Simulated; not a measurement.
# Co2Se2, HSE06: a self-consistent calculation at fixed positions

Program: an electronic-structure code (development build), plane waves with its own PAW datasets. The cell is a known structure type with other elements put in, at an estimated volume. It was generated, and needn't be a real material.

## Input

Lengths are in Å, energies in eV and positions fractional. Keys for the starting density, mixing and convergence are left out.

```yaml
crystal:
  lattice:
    - [3.836358, 0.0, 0.0]
    - [0.0, 3.836358, 0.0]
    - [0.0, 0.0, 5.244162]
  atoms:
    - { symbol: Co, position: [0.75, 0.25, 0.0], spin: 3.0 }
    - { symbol: Co, position: [0.25, 0.75, 0.0], spin: -3.0 }
    - { symbol: Se, position: [0.25, 0.25, 0.2523] }
    - { symbol: Se, position: [0.75, 0.75, 0.7477] }
kpoints:
  mp_grid: { grid: [5, 5, 4], shift: [0, 0, 0] }
magnetization:
  spin_polarized: true
scf:
  occupations: { method: fermi_dirac }
hamiltonian:
  pseudopotentials: { kind: paw }
  xc: hse06
basis:
  ecutwfc: 420
```

## Result

- Free energy: -21190.9573 eV per cell, -5297.7393 eV per atom (its zero depends on the PAW datasets)
- Energy extrapolated to zero smearing: -21190.9569 eV per cell
- Valence electrons: 66
- k-points at the start of the run: 18
- Spin: collinear
- Total spin moment of the cell: about 0.0 μB

Electrons near each atom are the smooth valence density's integral over a sphere (radii in Å: Co 1.39, Se 1.40). The spheres may overlap, only waves up to 11 Å⁻¹ are summed, and the values aren't ionic charges. The spin moments are the program's own, from other spheres that don't overlap.

| Atom | Electrons | Spin moment, μB |
|---|---|---|
| Co 1 | 16.79 | 2.27 |
| Co 2 | 16.79 | -2.27 |
| Se 3 | 15.36 | 0.00 |
| Se 4 | 15.36 | 0.00 |

Long-wave Fourier components of the smooth valence density, as its integral over the cell times exp(-iG·r), in electrons:

| h k l | d, Å | Re | Im |
|---|---|---|---|
| 0 0 1 | 5.244 | 29.8 | 0.00 |
| 0 1 1 | 3.096 | -22.3 | 0.00 |
| 0 1 -1 | 3.096 | 22.3 | 0.00 |
| 1 0 1 | 3.096 | -22.3 | 0.00 |
| 1 0 -1 | 3.096 | 22.3 | 0.00 |
| 1 1 0 | 2.713 | 3.38 | 0.00 |
| 1 -1 0 | 2.713 | -3.38 | 0.00 |
| 0 0 2 | 2.622 | 3.58 | 0.00 |
| 1 1 1 | 2.409 | 22.3 | 0.00 |
| 1 1 -1 | 2.409 | 22.3 | 0.00 |
| 1 -1 1 | 2.409 | -22.3 | 0.00 |
| 1 -1 -1 | 2.409 | -22.3 | 0.00 |
| 0 1 2 | 2.165 | 0.30 | 0.00 |
| 0 1 -2 | 2.165 | -0.30 | 0.00 |

This state isn't known to be the ground state.
